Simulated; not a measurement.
# FGa, r2SCAN: a self-consistent calculation at fixed positions

Program: an electronic-structure code (development build), plane waves with its own PAW datasets. The cell is a known structure type with other elements put in, at an estimated volume. It was generated, and needn't be a real material.

## Input

Lengths are in Å, energies in eV and positions fractional. Keys for the starting density, mixing and convergence are left out.

```yaml
crystal:
  lattice:
    - [1.54329, 2.673055, 0.0]
    - [-1.54329, 2.673055, 0.0]
    - [0.0, 0.0, 3.006216]
  atoms:
    - { symbol: F, position: [0.0, 0.0, 0.0] }
    - { symbol: Ga, position: [0.6667, 0.6666, 0.5] }
kpoints:
  mp_grid: { grid: [7, 7, 6], shift: [0.0, 0.0, 0.0] }
magnetization:
  spin_polarized: false
scf:
  occupations: { method: gaussian, width: 0.0368 }
  lower_state_search: "off"
hamiltonian:
  pseudopotentials: { kind: paw }
  xc: r2scan
basis:
  ecutwfc: 500
```

## Result

- Free energy: -4599.2905 eV per cell, -2299.6452 eV per atom (its zero depends on the PAW datasets)
- Energy extrapolated to zero smearing: -4599.2905 eV per cell
- Valence electrons: 20
- k-points at the start of the run: 64
- Spin: not polarised

Electrons near each atom are the smooth valence density's integral over a sphere (radii in Å: F 0.96, Ga 1.40). The spheres may overlap, only waves up to 11 Å⁻¹ are summed, and the values aren't ionic charges.

| Atom | Electrons |
|---|---|
| F 1 | 6.75 |
| Ga 2 | 11.88 |

Long-wave Fourier components of the smooth valence density, as its integral over the cell times exp(-iG·r), in electrons:

| h k l | d, Å | Re | Im |
|---|---|---|---|
| 0 0 1 | 3.006 | -3.64 | 0.00 |
| 0 1 0 | 2.673 | 0.87 | 7.33 |
| 1 0 0 | 2.673 | 0.87 | 7.34 |
| 1 1 0 | 2.673 | 0.87 | -7.34 |
| 0 1 1 | 1.998 | 7.51 | -6.05 |
| 0 1 -1 | 1.998 | 7.51 | -6.05 |
| 1 0 1 | 1.998 | 7.50 | -6.05 |
| 1 0 -1 | 1.998 | 7.50 | -6.05 |
| 1 1 1 | 1.998 | 7.50 | 6.05 |
| 1 1 -1 | 1.998 | 7.50 | 6.05 |
| 1 -1 0 | 1.543 | 8.34 | 0.00 |
| 1 2 0 | 1.543 | 8.34 | 0.00 |
| 2 1 0 | 1.543 | 8.34 | 0.00 |
| 0 0 2 | 1.503 | 8.08 | 0.00 |

This state isn't known to be the ground state.
